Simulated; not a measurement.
# WSr2O6Co, r2SCAN: a self-consistent calculation at fixed positions

Program: an electronic-structure code (development build), plane waves with its own PAW datasets. The cell matches entry 1541622 of the Crystallography Open Database, at 1.026 times its volume per atom.

## Input

Lengths are in Å, energies in eV and positions fractional. Keys for the starting density, mixing and convergence are left out.

```yaml
crystal:
  lattice:
    - [0.0, 3.98654533, 3.98654533]
    - [3.98654533, 0.0, 3.98654533]
    - [3.98654533, 3.98654533, 0.0]
  atoms:
    - { symbol: W, position: [0.0, 0.0, 0.0] }
    - { symbol: Sr, position: [0.25, 0.25, 0.25] }
    - { symbol: Sr, position: [0.75, 0.75, 0.75] }
    - { symbol: O, position: [0.75, 0.25, 0.25] }
    - { symbol: O, position: [0.25, 0.75, 0.25] }
    - { symbol: O, position: [0.25, 0.75, 0.75] }
    - { symbol: O, position: [0.75, 0.25, 0.75] }
    - { symbol: O, position: [0.25, 0.25, 0.75] }
    - { symbol: O, position: [0.75, 0.75, 0.25] }
    - { symbol: Co, position: [0.5, 0.5, 0.5] }
kpoints:
  mp_grid: { grid: [4, 4, 4], shift: [0.0, 0.0, 0.0] }
magnetization:
  spin_polarized: false
scf:
  occupations: { method: fermi_dirac }
  lower_state_search: "off"
hamiltonian:
  pseudopotentials: { kind: paw }
  xc: r2scan
basis:
  ecutwfc: 500
```

## Result

- Free energy: -26059.6057 eV per cell, -2605.9606 eV per atom (its zero depends on the PAW datasets)
- Energy extrapolated to zero smearing: -26059.5256 eV per cell
- Valence electrons: 87
- k-points at the start of the run: 8
- Spin: not polarised

Electrons near each atom are the smooth valence density's integral over a sphere (radii in Å: W 1.40, Sr 1.40, O 0.95, Co 1.39). The spheres may overlap, only waves up to 11 Å⁻¹ are summed, and the values aren't ionic charges.

| Atom | Electrons |
|---|---|
| W 1 | 12.91 |
| Sr 2 | 8.00 |
| Sr 3 | 8.00 |
| O 4 | 5.73 |
| O 5 | 5.73 |
| O 6 | 5.73 |
| O 7 | 5.73 |
| O 8 | 5.73 |
| O 9 | 5.73 |
| Co 10 | 17.07 |

Long-wave Fourier components of the smooth valence density, as its integral over the cell times exp(-iG·r), in electrons:

| h k l | d, Å | Re | Im |
|---|---|---|---|
| 1 1 1 | 4.603 | -4.55 | 0.00 |
| 0 0 1 | 4.603 | -4.55 | 0.00 |
| 0 1 0 | 4.603 | -4.55 | 0.00 |
| 1 0 0 | 4.603 | -4.55 | 0.00 |
| 0 1 1 | 3.986 | 21.3 | 0.00 |
| 1 0 1 | 3.986 | 21.3 | 0.00 |
| 1 1 0 | 3.986 | 21.3 | 0.00 |
| 1 2 1 | 2.819 | 18.6 | 0.00 |
| 2 1 1 | 2.819 | 18.6 | 0.00 |
| 0 1 -1 | 2.819 | 18.6 | 0.00 |
| 1 0 -1 | 2.819 | 18.6 | 0.00 |
| 1 1 2 | 2.819 | 18.6 | 0.00 |
| 1 -1 0 | 2.819 | 18.6 | 0.00 |
| 0 1 2 | 2.404 | -5.67 | 0.00 |

This state isn't known to be the ground state.
